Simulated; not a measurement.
# Y4Hf2Ge4C2, r2SCAN: a self-consistent calculation at fixed positions

Program: an electronic-structure code (development build), plane waves with its own PAW datasets. The cell is a known structure type with other elements put in, then strained and with its atoms displaced. It was generated, and needn't be a real material.

## Input

Lengths are in Å, energies in eV and positions fractional. Keys for the starting density, mixing and convergence are left out.

```yaml
crystal:
  lattice:
    - [7.373419, 0.044719, 0.072288]
    - [0.044719, 7.141497, 0.021789]
    - [0.04363, 0.013151, 4.385058]
  atoms:
    - { symbol: "Y", position: [0.177458, 0.684654, 0.446183] }
    - { symbol: "Y", position: [0.334998, 0.189383, 0.459583] }
    - { symbol: "Y", position: [0.789394, 0.306391, 0.534145] }
    - { symbol: "Y", position: [0.691456, 0.816263, 0.506559] }
    - { symbol: Hf, position: [0.965358, 0.990046, 0.957832] }
    - { symbol: Hf, position: [0.49984, 0.497508, 0.989951] }
    - { symbol: Ge, position: [0.641147, 0.125426, 0.997661] }
    - { symbol: Ge, position: [0.885053, 0.622277, 0.041835] }
    - { symbol: Ge, position: [0.383363, 0.863393, 0.032594] }
    - { symbol: Ge, position: [0.127465, 0.427882, 0.98982] }
    - { symbol: C, position: [0.988229, 0.000423, 0.522113] }
    - { symbol: C, position: [0.496377, 0.50424, 0.479236] }
kpoints:
  mp_grid: { grid: [3, 3, 4], shift: [0.5, 0.0, 0.0] }
magnetization:
  spin_polarized: false
scf:
  occupations: { method: fermi_dirac }
  lower_state_search: "off"
hamiltonian:
  pseudopotentials: { kind: paw }
  xc: r2scan
basis:
  ecutwfc: 500
```

## Result

- Free energy: -64627.4649 eV per cell, -5385.6221 eV per atom (its zero depends on the PAW datasets)
- Energy extrapolated to zero smearing: -64627.3763 eV per cell
- Valence electrons: 160
- k-points at the start of the run: 19
- Spin: not polarised

Electrons near each atom are the smooth valence density's integral over a sphere (radii in Å: Y 1.40, Hf 1.40, Ge 1.40, C 1.06). The spheres may overlap, only waves up to 11 Å⁻¹ are summed, and the values aren't ionic charges.

| Atom | Electrons |
|---|---|
| Y 1 | 8.98 |
| Y 2 | 8.83 |
| Y 3 | 8.99 |
| Y 4 | 8.95 |
| Hf 5 | 24.38 |
| Hf 6 | 24.15 |
| Ge 7 | 13.36 |
| Ge 8 | 13.35 |
| Ge 9 | 13.11 |
| Ge 10 | 13.26 |
| C 11 | 3.88 |
| C 12 | 3.78 |

Long-wave Fourier components of the smooth valence density, as its integral over the cell times exp(-iG·r), in electrons:

| h k l | d, Å | Re | Im |
|---|---|---|---|
| 1 0 0 | 7.372 | -1.39 | 7.38 |
| 0 1 0 | 7.141 | -3.13 | 4.88 |
| 1 1 0 | 5.161 | 24.4 | 14.7 |
| 1 -1 0 | 5.098 | 16.6 | 3.81 |
| 0 0 1 | 4.384 | 51.6 | -0.02 |
| 1 0 1 | 3.801 | -4.66 | 7.83 |
| 0 1 1 | 3.746 | 1.68 | 8.67 |
| 1 0 -1 | 3.736 | 6.27 | -1.57 |
| 0 1 -1 | 3.727 | -9.02 | -0.82 |
| 2 0 0 | 3.686 | 25.6 | 8.26 |
| 0 2 0 | 3.571 | 31.7 | 0.24 |
| 1 1 1 | 3.372 | 13.9 | 16.1 |
| 1 -1 1 | 3.340 | 4.97 | 13.5 |
| 1 1 -1 | 3.312 | 16.3 | -1.83 |

This state isn't known to be the ground state.
